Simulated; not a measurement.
# HoVO4Bi2, a composed functional: a self-consistent calculation at fixed positions

Program: an electronic-structure code (development build), plane waves with its own PAW datasets. The cell is a known structure type with other elements put in, at an estimated volume. It was generated, and needn't be a real material.

## Input

Lengths are in Å, energies in eV and positions fractional. Keys for the starting density, mixing and convergence are left out.

```yaml
crystal:
  lattice:
    - [3.719587, 0.0, 0.0]
    - [0.0, 3.719587, 0.0]
    - [0.0, 0.0, 8.585595]
  atoms:
    - { symbol: Ho, position: [0.0, 0.0, 0.0] }
    - { symbol: V, position: [0.0, 0.0, 0.5] }
    - { symbol: O, position: [0.5, 0.0, 0.847] }
    - { symbol: O, position: [0.0, 0.5, 0.847] }
    - { symbol: O, position: [0.5, 0.0, 0.153] }
    - { symbol: O, position: [0.0, 0.5, 0.153] }
    - { symbol: Bi, position: [0.5, 0.5, 0.7191] }
    - { symbol: Bi, position: [0.5, 0.5, 0.2809] }
kpoints:
  mp_grid: { grid: [5, 5, 2], shift: [0.5, 0.5, 0.0] }
magnetization:
  spin_polarized: false
scf:
  occupations: { method: fermi_dirac }
  lower_state_search: standard
hamiltonian:
  pseudopotentials: { kind: paw }
  xc: { exchange: r2scan, correlation: pbe }
basis:
  ecutwfc: 500
```

## Result

- Free energy: -41334.3845 eV per cell, -5166.7981 eV per atom (its zero depends on the PAW datasets)
- Energy extrapolated to zero smearing: -41334.1299 eV per cell
- Valence electrons: 88
- k-points at the start of the run: 26 (the crystal's symmetry wasn't imposed)
- Spin: not polarised

Electrons near each atom are the smooth valence density's integral over a sphere (radii in Å: Ho 1.40, V 1.40, O 0.95, Bi 1.40). The spheres may overlap, only waves up to 11 Å⁻¹ are summed, and the values aren't ionic charges.

| Atom | Electrons |
|---|---|
| Ho 1 | 19.15 |
| V 2 | 11.68 |
| O 3 | 5.83 |
| O 4 | 5.82 |
| O 5 | 5.83 |
| O 6 | 5.82 |
| Bi 7 | 12.92 |
| Bi 8 | 12.92 |

Long-wave Fourier components of the smooth valence density, as its integral over the cell times exp(-iG·r), in electrons:

| h k l | d, Å | Re | Im |
|---|---|---|---|
| 0 0 1 | 8.586 | 15.5 | 0.00 |
| 0 1 0 | 3.720 | 5.80 | 0.00 |
| 1 0 0 | 3.720 | 5.79 | 0.00 |
| 0 1 1 | 3.413 | 9.29 | 0.00 |
| 0 1 -1 | 3.413 | 9.29 | 0.00 |
| 1 0 1 | 3.413 | 9.28 | 0.00 |
| 1 0 -1 | 3.413 | 9.28 | 0.00 |
| 0 0 3 | 2.862 | -3.74 | 0.00 |
| 0 1 2 | 2.811 | 34.4 | 0.00 |
| 0 1 -2 | 2.811 | 34.4 | 0.00 |
| 1 0 2 | 2.811 | 34.4 | 0.00 |
| 1 0 -2 | 2.811 | 34.4 | 0.00 |
| 1 1 0 | 2.630 | 16.4 | 0.00 |
| 1 -1 0 | 2.630 | 16.4 | 0.00 |

This state isn't known to be the ground state.
